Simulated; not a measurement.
# S8Cu4CrBrTa2, a composed functional: a self-consistent calculation at fixed positions

Program: an electronic-structure code (development build), plane waves with its own PAW datasets. The cell is a crystal's, with a point defect. It was generated, and needn't be a real material.

## Input

Lengths are in Å, energies in eV and positions fractional. Keys for the starting density, mixing and convergence are left out.

```yaml
crystal:
  lattice:
    - [5.37739, 0.02802, -0.092493]
    - [2.642801, -8.985926, 0.148745]
    - [0.123709, 0.159231, -7.483543]
  atoms:
    - { symbol: S, position: [0.876441, 0.773743, 0.017533] }
    - { symbol: S, position: [0.834654, 0.774746, 0.505131] }
    - { symbol: S, position: [0.630089, 0.221253, 0.00697] }
    - { symbol: S, position: [0.655891, 0.214959, 0.494505] }
    - { symbol: S, position: [0.45373, 0.579823, 0.748524] }
    - { symbol: S, position: [0.034797, 0.401175, 0.237654] }
    - { symbol: S, position: [0.290323, 0.975022, 0.748109] }
    - { symbol: S, position: [0.277573, 0.985516, 0.255111] }
    - { symbol: Cu, position: [0.120239, 0.769875, 0.751549] }
    - { symbol: Cu, position: [0.879661, 0.228619, 0.231922] }
    - { symbol: Cu, position: [0.578594, 0.007476, 0.016819] }
    - { symbol: Cu, position: [0.5033, 0.996781, 0.496298] }
    - { symbol: Cr, position: [0.07884, 0.377196, 0.748322] }
    - { symbol: Br, position: [0.439047, 0.634544, 0.231495] }
    - { symbol: Ta, position: [0.606214, 0.767277, 0.750642] }
    - { symbol: Ta, position: [0.393774, 0.222061, 0.244793] }
kpoints:
  mp_grid: { grid: [4, 2, 3], shift: [0.0, 0.5, 0.5] }
magnetization:
  spin_polarized: false
scf:
  occupations: { method: fermi_dirac }
  lower_state_search: "off"
hamiltonian:
  pseudopotentials: { kind: paw }
  xc: { exchange: r2scan, correlation: pbe }
basis:
  ecutwfc: 500
```

## Result

- Free energy: -59829.5405 eV per cell, -3739.3463 eV per atom (its zero depends on the PAW datasets)
- Energy extrapolated to zero smearing: -59829.3590 eV per cell
- Valence electrons: 171
- k-points at the start of the run: 12
- Spin: not polarised

Electrons near each atom are the smooth valence density's integral over a sphere (radii in Å: S 1.32, Cu 1.40, Cr 1.40, Br 1.40, Ta 1.40). The spheres may overlap, only waves up to 11 Å⁻¹ are summed, and the values aren't ionic charges.

| Atom | Electrons |
|---|---|
| S 1 | 5.29 |
| S 2 | 5.53 |
| S 3 | 5.82 |
| S 4 | 5.43 |
| S 5 | 5.65 |
| S 6 | 5.71 |
| S 7 | 5.64 |
| S 8 | 5.38 |
| Cu 9 | 18.92 |
| Cu 10 | 19.18 |
| Cu 11 | 18.88 |
| Cu 12 | 18.88 |
| Cr 13 | 12.36 |
| Br 14 | 5.96 |
| Ta 15 | 11.80 |
| Ta 16 | 11.73 |

Long-wave Fourier components of the smooth valence density, as its integral over the cell times exp(-iG·r), in electrons:

| h k l | d, Å | Re | Im |
|---|---|---|---|
| 0 1 0 | 8.993 | 36.5 | -3.63 |
| 0 0 1 | 7.475 | 3.19 | 3.39 |
| 0 1 -1 | 5.873 | 47.6 | 5.47 |
| 0 1 1 | 5.632 | -48.7 | -11.4 |
| 1 0 0 | 5.163 | -19.6 | 3.99 |
| 1 1 0 | 5.137 | -26.9 | 4.74 |
| 0 2 0 | 4.497 | -20.8 | 5.58 |
| 1 0 1 | 4.339 | 19.7 | 15.0 |
| 1 1 1 | 4.273 | -2.47 | 3.55 |
| 1 1 -1 | 4.195 | 11.3 | 13.1 |
| 1 0 -1 | 4.163 | -13.0 | -0.41 |
| 1 -1 0 | 4.021 | -45.2 | 13.0 |
| 1 2 0 | 3.984 | -32.6 | 12.9 |
| 0 2 -1 | 3.928 | 19.1 | -2.28 |

This state isn't known to be the ground state.
